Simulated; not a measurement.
# C3H7, a composed functional: a self-consistent calculation at fixed positions

Program: an electronic-structure code (development build), plane waves with its own PAW datasets. The system is an isolated atom, molecule or cluster in a periodic box.

## Input

Lengths are in Å, energies in eV and positions fractional. Keys for the starting density, mixing and convergence are left out.

```yaml
crystal:
  lattice:
    - [11.648047, 0.0, 0.0]
    - [0.0, 11.442896, 0.0]
    - [0.0, 0.0, 12.573783]
  atoms:
    - { symbol: C, position: [0.464050572, 0.457591, 0.49557722] }
    - { symbol: C, position: [0.454507678, 0.553710565, 0.573544743] }
    - { symbol: C, position: [0.532755762, 0.497617566, 0.402542643], spin: 1.0 }
    - { symbol: H, position: [0.507506558, 0.382335367, 0.535035659] }
    - { symbol: H, position: [0.383126117, 0.428874007, 0.470789215] }
    - { symbol: H, position: [0.428713395, 0.527232809, 0.65050083] }
    - { symbol: H, position: [0.393537462, 0.617664633, 0.545395098] }
    - { symbol: H, position: [0.536019296, 0.594676822, 0.587368975] }
    - { symbol: H, position: [0.549002149, 0.423796114, 0.34949917] }
    - { symbol: H, position: [0.616873883, 0.530533369, 0.429590445] }
kpoints:
  mp_grid: { grid: [1, 1, 1], shift: [0, 0, 0] }
magnetization:
  spin_polarized: true
scf:
  occupations: { method: fermi_dirac }
hamiltonian:
  pseudopotentials: { kind: paw }
  xc:
    exchange: pbe
    correlation: pbe
    exx: [{ coeff: 0.375, omega: 0.47 }, { coeff: 0.108 }]
basis:
  ecutwfc: 420
```

## Result

- Free energy: -863.8903 eV per cell, -86.3890 eV per atom (its zero depends on the PAW datasets)
- Valence electrons: 19
- k-points at the start of the run: 1
- Spin: collinear
- Total spin moment of the cell: about 1.0 μB

Electrons near each atom are the smooth valence density's integral over a sphere (radii in Å: C 1.06, H 0.66). The spheres may overlap, only waves up to 11 Å⁻¹ are summed, and the values aren't ionic charges. The spin moments are the program's own, from other spheres that don't overlap.

| Atom | Electrons | Spin moment, μB |
|---|---|---|
| C 1 | 4.81 | 0.00 |
| C 2 | 4.79 | 0.00 |
| C 3 | 4.27 | 0.18 |
| H 4 | 0.85 | 0.03 |
| H 5 | 0.95 | 0.01 |
| H 6 | 0.93 | 0.00 |
| H 7 | 0.90 | 0.00 |
| H 8 | 0.91 | 0.00 |
| H 9 | 0.88 | 0.00 |
| H 10 | 0.87 | 0.00 |

Long-wave Fourier components of the smooth valence density, as its integral over the cell times exp(-iG·r), in electrons:

| h k l | d, Å | Re | Im |
|---|---|---|---|
| 0 0 1 | 12.574 | -16.2 | -0.24 |
| 1 0 0 | 11.648 | -17.2 | -1.64 |
| 0 1 0 | 11.443 | -17.1 | 0.29 |
| 1 0 1 | 8.545 | 16.3 | 1.84 |
| 1 0 -1 | 8.545 | 13.0 | 1.42 |
| 0 1 1 | 8.463 | 13.2 | 0.27 |
| 0 1 -1 | 8.463 | 15.9 | -0.57 |
| 1 1 0 | 8.163 | 15.7 | 1.20 |
| 1 -1 0 | 8.163 | 15.2 | 1.54 |
| 1 1 1 | 6.847 | -13.6 | -1.42 |
| 1 1 -1 | 6.847 | -13.0 | -1.19 |
| 1 -1 1 | 6.847 | -15.8 | -2.06 |
| 1 -1 -1 | 6.847 | -10.2 | -0.78 |
| 0 0 2 | 6.287 | 9.66 | 0.04 |

This state isn't known to be the ground state.
